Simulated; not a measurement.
# V2TaN3, PBE +U with spin-orbit coupling: a self-consistent calculation at fixed positions

Program: an electronic-structure code (development build), plane waves with its own PAW datasets. The cell is a known structure type with other elements put in, at an estimated volume. It was generated, and needn't be a real material.

## Input

Lengths are in Å, energies in eV and positions fractional. Keys for the starting density, mixing and convergence are left out.

```yaml
crystal:
  lattice:
    - [2.700712, 4.677769, 0.0]
    - [-2.700712, 4.677769, 0.0]
    - [0.0, 0.0, 3.632079]
  atoms:
    - { symbol: V, position: [0.3333, 0.3334, 0.5], spin: 2, spin_axis: [-0.66047, -0.25768, 0.70525] }
    - { symbol: V, position: [0.6666, 0.6667, 0.5], spin: 2, spin_axis: [-0.43983, -0.66243, 0.60642] }
    - { symbol: Ta, position: [0.0, 0.0, 0.0] }
    - { symbol: "N", position: [0.5, 0.5, 0.0] }
    - { symbol: "N", position: [0.5, 0.0, 0.0] }
    - { symbol: "N", position: [0.0, 0.5, 0.0] }
kpoints:
  mp_grid: { grid: [4, 4, 5], shift: [0.0, 0.0, 0.0] }
magnetization:
  noncollinear: true
  spin_orbit: true
scf:
  occupations: { method: gaussian, width: 0.0255 }
hamiltonian:
  pseudopotentials: { kind: paw_fr }
  xc: pbe
  hubbard:
    projectors: all-electron-ortho-atomic
    sites: [{ species: V, l: d, u_eff: 1.83 }]
basis:
  ecutwfc: 420
```

## Result

- Free energy: -16923.9485 eV per cell, -2820.6581 eV per atom (its zero depends on the PAW datasets)
- Energy extrapolated to zero smearing: -16923.9476 eV per cell
- Valence electrons: 54
- k-points at the start of the run: 80
- Spin: spinor wavefunctions
- Total spin moment of the cell: about (0.0, 0.0, 0.0) μB

Electrons near each atom are the smooth valence density's integral over a sphere (radii in Å: V 1.40, Ta 1.40, N 1.02). The spheres may overlap, only waves up to 11 Å⁻¹ are summed, and the values aren't ionic charges. The spin moments are the program's own, under a smooth weight round each atom that overlaps its neighbours', so an atom can show some of a neighbour's spin and they needn't add up to the total.

| Atom | Electrons | Spin moment (x, y, z), μB |
|---|---|---|
| V 1 | 11.72 | -2.00, 0.39, 0.21 |
| V 2 | 11.72 | 2.00, -0.40, -0.21 |
| Ta 3 | 10.45 | 0.00, 0.00, 0.00 |
| N 4 | 4.53 | 0.01, 0.01, 0.00 |
| N 5 | 4.53 | 0.01, 0.01, 0.00 |
| N 6 | 4.53 | 0.01, 0.01, 0.00 |

Eigenvalues of the Hubbard occupation matrices (spin and orbital together):

- V 1 3d: 0.07 0.07 0.08 0.14 0.14 0.29 0.30 0.76 0.76 0.90
- V 2 3d: 0.07 0.07 0.08 0.14 0.14 0.29 0.30 0.76 0.76 0.90

Long-wave Fourier components of the smooth valence density, as its integral over the cell times exp(-iG·r), in electrons:

| h k l | d, Å | Re | Im |
|---|---|---|---|
| 0 1 0 | 4.678 | -5.44 | 0.00 |
| 1 0 0 | 4.678 | -5.44 | 0.00 |
| 1 1 0 | 4.678 | -5.43 | 0.00 |
| 0 0 1 | 3.632 | 0.58 | 0.00 |
| 0 1 1 | 2.869 | 10.7 | 0.00 |
| 0 1 -1 | 2.869 | 10.7 | 0.00 |
| 1 0 1 | 2.869 | 10.7 | 0.00 |
| 1 0 -1 | 2.869 | 10.7 | 0.00 |
| 1 1 1 | 2.869 | 10.7 | 0.00 |
| 1 1 -1 | 2.869 | 10.7 | 0.00 |
| 1 -1 0 | 2.701 | 17.9 | 0.01 |
| 1 2 0 | 2.701 | 17.9 | 0.00 |
| 2 1 0 | 2.701 | 17.9 | 0.00 |
| 0 2 0 | 2.339 | 5.56 | 0.00 |

This state isn't known to be the ground state.
